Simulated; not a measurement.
# Mn4Sb4S8Br4, revPBE +U: a self-consistent calculation at fixed positions

Program: an electronic-structure code (development build), plane waves with its own PAW datasets. The cell is a slab in vacuum. It was generated, and needn't be a real material.

## Input

Lengths are in Å, energies in eV and positions fractional. Keys for the starting density, mixing and convergence are left out.

```yaml
crystal:
  lattice:
    - [6.717161, 0.0, 0.0]
    - [1.142813, -3.76969, 0.0]
    - [0.0, 0.0, 27.012922]
  atoms:
    - { symbol: Mn, position: [0.028496, 0.943225, 0.171129], spin: 4.5 }
    - { symbol: Mn, position: [0.0913, 0.801806, 0.52867], spin: -4.5 }
    - { symbol: Sb, position: [0.631736, 0.614382, 0.280884] }
    - { symbol: Sb, position: [0.691488, 0.465688, 0.638647] }
    - { symbol: Sb, position: [0.425727, 0.279818, 0.060552] }
    - { symbol: Sb, position: [0.483461, 0.143082, 0.419092] }
    - { symbol: S, position: [0.8971, 0.973693, 0.26005] }
    - { symbol: S, position: [0.954186, 0.83708, 0.625835] }
    - { symbol: S, position: [0.15566, 0.88905, 0.07608] }
    - { symbol: S, position: [0.224075, 0.776944, 0.438032] }
    - { symbol: Br, position: [0.760502, 0.57458, 0.146703] }
    - { symbol: Br, position: [0.817031, 0.457825, 0.510711] }
    - { symbol: Br, position: [0.308242, 0.29947, 0.199132] }
    - { symbol: Br, position: [0.351819, 0.174265, 0.556283] }
    - { symbol: S, position: [0.72974, 0.647776, 0.008827] }
    - { symbol: S, position: [0.780544, 0.507614, 0.373169] }
    - { symbol: S, position: [0.351977, 0.208096, 0.333423] }
    - { symbol: S, position: [0.410991, 0.082936, 0.693574] }
    - { symbol: Mn, position: [0.055146, 0.885919, 0.348079], spin: 4.5 }
    - { symbol: Mn, position: [0.123695, 0.739769, 0.712052], spin: -4.5 }
kpoints:
  mp_grid: { grid: [3, 5, 1], shift: [0.5, 0.0, 0.0] }
magnetization:
  spin_polarized: true
scf:
  occupations: { method: gaussian, width: 0.0214 }
hamiltonian:
  pseudopotentials: { kind: paw }
  xc: revpbe
  hubbard:
    projectors: all-electron-ortho-atomic
    sites: [{ species: Mn, l: d, u_eff: 5.36 }]
basis:
  ecutwfc: 420
```

## Result

- Free energy: -59959.7473 eV per cell, -2997.9874 eV per atom (its zero depends on the PAW datasets)
- Energy extrapolated to zero smearing: -59959.7467 eV per cell
- Valence electrons: 196
- k-points at the start of the run: 8
- Spin: collinear
- Total spin moment of the cell: about 0.0 μB

Electrons near each atom are the smooth valence density's integral over a sphere (radii in Å: Mn 1.40, Sb 1.40, S 1.32, Br 1.40). The spheres may overlap, only waves up to 11 Å⁻¹ are summed, and the values aren't ionic charges. The spin moments are the program's own, from other spheres that don't overlap.

| Atom | Electrons | Spin moment, μB |
|---|---|---|
| Mn 1 | 13.72 | 4.52 |
| Mn 2 | 13.75 | -4.53 |
| Sb 3 | 12.80 | 0.02 |
| Sb 4 | 12.81 | 0.19 |
| Sb 5 | 12.72 | 0.07 |
| Sb 6 | 12.91 | 0.01 |
| S 7 | 5.33 | 0.00 |
| S 8 | 5.30 | 0.06 |
| S 9 | 5.18 | -0.09 |
| S 10 | 5.34 | 0.01 |
| Br 11 | 6.10 | 0.01 |
| Br 12 | 6.11 | 0.01 |
| Br 13 | 6.09 | 0.02 |
| Br 14 | 6.11 | 0.00 |
| S 15 | 4.88 | -0.80 |
| S 16 | 5.26 | 0.01 |
| S 17 | 5.33 | 0.00 |
| S 18 | 5.14 | 0.09 |
| Mn 19 | 13.69 | 4.54 |
| Mn 20 | 13.53 | -4.55 |

Long-wave Fourier components of the smooth valence density, as its integral over the cell times exp(-iG·r), in electrons:

| h k l | d, Å | Re | Im |
|---|---|---|---|
| 0 0 1 | 27.013 | -46.4 | -44.2 |
| 0 0 2 | 13.507 | -5.24 | -31.9 |
| 0 0 3 | 9.004 | 24.3 | -14.3 |
| 0 0 4 | 6.753 | -6.70 | -0.13 |
| 1 0 0 | 6.428 | 11.5 | -9.68 |
| 1 0 1 | 6.254 | -5.20 | 3.25 |
| 1 0 -1 | 6.254 | -12.6 | 1.35 |
| 1 0 2 | 5.804 | -12.3 | -17.5 |
| 1 0 -2 | 5.804 | -10.7 | 4.28 |
| 0 0 5 | 5.403 | -11.2 | 3.78 |
| 1 0 3 | 5.232 | -42.7 | 22.4 |
| 1 0 -3 | 5.232 | 6.95 | 1.03 |
| 1 0 4 | 4.656 | 1.57 | -2.21 |
| 1 0 -4 | 4.656 | -1.17 | -13.2 |

This state isn't known to be the ground state.
